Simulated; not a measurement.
# Rh5Y, LDA with spin-orbit coupling: a self-consistent calculation at fixed positions

Program: an electronic-structure code (development build), plane waves with its own PAW datasets. The cell matches entry 1523668 of the Crystallography Open Database, at 1.006 times its volume per atom.

## Input

Lengths are in Å, energies in eV and positions fractional. Keys for the starting density, mixing and convergence are left out.

```yaml
crystal:
  lattice:
    - [5.15150923, 0.0, 0.0]
    - [-2.57575462, 4.46134127, 0.0]
    - [0.0, 0.0, 4.30277779]
  atoms:
    - { symbol: Rh, position: [0.3333, 0.6667, 0.0], spin: 1, spin_axis: [0.0, 0.0, 1.0] }
    - { symbol: Rh, position: [0.6666, 0.3333, 0.0], spin: 1, spin_axis: [0.0, 0.0, 1.0] }
    - { symbol: "Y", position: [0.0, 0.0, 0.0] }
    - { symbol: Rh, position: [0.5, 0.0, 0.5], spin: 1, spin_axis: [0.0, 0.0, 1.0] }
    - { symbol: Rh, position: [0.5, 0.5, 0.5], spin: 1, spin_axis: [0.0, 0.0, 1.0] }
    - { symbol: Rh, position: [0.0, 0.5, 0.5], spin: 1, spin_axis: [0.0, 0.0, 1.0] }
kpoints:
  mp_grid: { grid: [4, 4, 4], shift: [0.0, 0.0, 0.0] }
magnetization:
  noncollinear: true
  spin_orbit: true
scf:
  occupations: { method: fermi_dirac }
hamiltonian:
  pseudopotentials: { kind: paw_fr }
  xc: lda
basis:
  ecutwfc: 420
```

## Result

- Free energy: -35149.8021 eV per cell, -5858.3003 eV per atom (its zero depends on the PAW datasets)
- Energy extrapolated to zero smearing: -35149.6774 eV per cell
- Valence electrons: 96
- k-points at the start of the run: 30
- Spin: spinor wavefunctions, with every site's spin moment under 0.01 μB

Electrons near each atom are the smooth valence density's integral over a sphere (radii in Å: Rh 1.40, Y 1.40). The spheres may overlap, only waves up to 11 Å⁻¹ are summed, and the values aren't ionic charges.

| Atom | Electrons |
|---|---|
| Rh 1 | 16.45 |
| Rh 2 | 16.45 |
| Y 3 | 8.85 |
| Rh 4 | 16.49 |
| Rh 5 | 16.49 |
| Rh 6 | 16.49 |

Long-wave Fourier components of the smooth valence density, as its integral over the cell times exp(-iG·r), in electrons:

| h k l | d, Å | Re | Im |
|---|---|---|---|
| 0 1 0 | 4.461 | -19.7 | 0.00 |
| 1 0 0 | 4.461 | -19.7 | 0.00 |
| 1 -1 0 | 4.461 | -19.7 | 0.00 |
| 0 0 1 | 4.303 | -5.99 | 0.00 |
| 0 1 1 | 3.097 | 5.36 | 0.00 |
| 0 1 -1 | 3.097 | 5.36 | 0.00 |
| 1 0 1 | 3.097 | 5.35 | 0.00 |
| 1 0 -1 | 3.097 | 5.35 | 0.00 |
| 1 -1 1 | 3.097 | 5.35 | 0.00 |
| 1 -1 -1 | 3.097 | 5.35 | 0.00 |
| 1 1 0 | 2.576 | 13.3 | 0.01 |
| 1 -2 0 | 2.576 | 13.3 | 0.01 |
| 2 -1 0 | 2.576 | 13.3 | 0.01 |
| 0 2 0 | 2.231 | 18.9 | 0.00 |

This state isn't known to be the ground state.
